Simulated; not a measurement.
# ErO4Bi2Cl, r2SCAN: a self-consistent calculation at fixed positions

Program: an electronic-structure code (development build), plane waves with its own PAW datasets. The cell is strained, with displaced atoms. It was generated, and needn't be a real material.

## Input

Lengths are in Å, energies in eV and positions fractional. Keys for the starting density, mixing and convergence are left out.

```yaml
crystal:
  lattice:
    - [3.879813, 0.001087, -0.007243]
    - [0.001087, 3.874883, 0.000439]
    - [-0.016738, 0.001015, 8.977532]
  atoms:
    - { symbol: Er, position: [0.016837, 0.000521, 0.02051] }
    - { symbol: O, position: [0.471596, 0.009341, 0.818817] }
    - { symbol: O, position: [0.991128, 0.482671, 0.873512] }
    - { symbol: O, position: [0.557965, 0.002741, 0.168634] }
    - { symbol: O, position: [0.988178, 0.492696, 0.137009] }
    - { symbol: Bi, position: [0.540449, 0.569072, 0.749175] }
    - { symbol: Bi, position: [0.490916, 0.41693, 0.292683] }
    - { symbol: Cl, position: [0.971141, 0.012713, 0.478552] }
kpoints:
  mp_grid: { grid: [5, 5, 2], shift: [0.0, 0.5, 0.5] }
magnetization:
  spin_polarized: false
scf:
  occupations: { method: fermi_dirac }
  lower_state_search: standard
hamiltonian:
  pseudopotentials: { kind: paw }
  xc: r2scan
basis:
  ecutwfc: 500
```

## Result

- Free energy: -40280.4148 eV per cell, -5035.0518 eV per atom (its zero depends on the PAW datasets)
- Energy extrapolated to zero smearing: -40280.2313 eV per cell
- Valence electrons: 83
- k-points at the start of the run: 25
- Spin: not polarised

Electrons near each atom are the smooth valence density's integral over a sphere (radii in Å: Er 1.40, O 0.95, Bi 1.40, Cl 1.28). The spheres may overlap, only waves up to 11 Å⁻¹ are summed, and the values aren't ionic charges.

| Atom | Electrons |
|---|---|
| Er 1 | 20.07 |
| O 2 | 5.87 |
| O 3 | 5.74 |
| O 4 | 5.80 |
| O 5 | 5.71 |
| Bi 6 | 13.18 |
| Bi 7 | 12.76 |
| Cl 8 | 6.21 |

Long-wave Fourier components of the smooth valence density, as its integral over the cell times exp(-iG·r), in electrons:

| h k l | d, Å | Re | Im |
|---|---|---|---|
| 0 0 1 | 8.977 | 23.6 | -3.07 |
| 0 0 2 | 4.489 | -5.06 | 1.74 |
| 1 0 0 | 3.880 | 2.42 | 2.56 |
| 0 1 0 | 3.875 | 4.01 | -2.39 |
| 1 0 -1 | 3.566 | 17.0 | 1.94 |
| 0 1 1 | 3.558 | 3.89 | -2.10 |
| 0 1 -1 | 3.557 | 19.4 | 3.66 |
| 1 0 1 | 3.557 | 16.1 | -4.72 |
| 0 0 3 | 2.993 | -0.04 | -9.68 |
| 1 0 -2 | 2.941 | 33.6 | 3.44 |
| 0 1 2 | 2.933 | 27.6 | -6.43 |
| 0 1 -2 | 2.933 | 22.9 | 6.42 |
| 1 0 2 | 2.930 | 37.0 | -8.96 |
| 1 1 0 | 2.743 | 11.4 | -1.96 |

This state isn't known to be the ground state.
